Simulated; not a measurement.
# Ca2Br2F2, a composed functional: a self-consistent calculation at fixed positions

Program: an electronic-structure code (development build), plane waves with its own PAW datasets. The cell is a known structure type with other elements put in, then strained and with its atoms displaced. It was generated, and needn't be a real material.

## Input

Lengths are in Å, energies in eV and positions fractional. Keys for the starting density, mixing and convergence are left out.

```yaml
crystal:
  lattice:
    - [3.859739, -0.093464, -0.000526]
    - [-0.093464, 4.13159, 0.045064]
    - [-0.000921, 0.078903, 7.105833]
  atoms:
    - { symbol: Ca, position: [0.222535, 0.244668, 0.154387] }
    - { symbol: Ca, position: [0.757069, 0.725313, 0.855216] }
    - { symbol: Br, position: [0.294582, 0.294687, 0.652062] }
    - { symbol: Br, position: [0.742077, 0.710827, 0.371748] }
    - { symbol: F, position: [0.692997, 0.214386, 0.016544] }
    - { symbol: F, position: [0.266442, 0.798058, 0.997543] }
kpoints:
  mp_grid: { grid: [5, 4, 3], shift: [0.5, 0.5, 0.0] }
magnetization:
  spin_polarized: false
scf:
  occupations: { method: fermi_dirac }
  lower_state_search: "off"
hamiltonian:
  pseudopotentials: { kind: paw }
  xc: { exchange: slater, correlation: lda }
basis:
  ecutwfc: 420
```

## Result

- Free energy: -10532.3409 eV per cell, -1755.3902 eV per atom (its zero depends on the PAW datasets)
- Energy extrapolated to zero smearing: -10532.3409 eV per cell
- Valence electrons: 48
- k-points at the start of the run: 30
- Spin: not polarised

Electrons near each atom are the smooth valence density's integral over a sphere (radii in Å: Ca 1.40, Br 1.40, F 0.96). The spheres may overlap, only waves up to 11 Å⁻¹ are summed, and the values aren't ionic charges.

| Atom | Electrons |
|---|---|
| Ca 1 | 8.62 |
| Ca 2 | 8.55 |
| Br 3 | 6.11 |
| Br 4 | 6.09 |
| F 5 | 6.75 |
| F 6 | 6.74 |

Long-wave Fourier components of the smooth valence density, as the integral over the cell of the density times exp(-iG·r), in electrons:

| h k l | d, Å | Re | Im |
|---|---|---|---|
| 0 0 1 | 7.104 | 15.9 | -0.33 |
| 0 1 0 | 4.127 | 0.06 | -0.17 |
| 1 0 0 | 3.857 | -2.67 | -0.11 |
| 0 1 1 | 3.603 | -1.32 | -1.56 |
| 0 0 2 | 3.552 | 6.33 | -0.58 |
| 0 1 -1 | 3.535 | 9.02 | 0.99 |
| 1 0 1 | 3.390 | -5.00 | -1.66 |
| 1 0 -1 | 3.389 | 2.59 | 0.64 |
| 1 -1 0 | 2.886 | 5.33 | -2.63 |
| 1 1 0 | 2.754 | -5.37 | -0.25 |
| 0 1 2 | 2.722 | -12.3 | 0.19 |
| 1 -1 -1 | 2.688 | -8.03 | -2.13 |
| 0 1 -2 | 2.664 | 18.0 | 2.30 |
| 1 -1 1 | 2.660 | -5.92 | -1.16 |

This state isn't known to be the ground state.
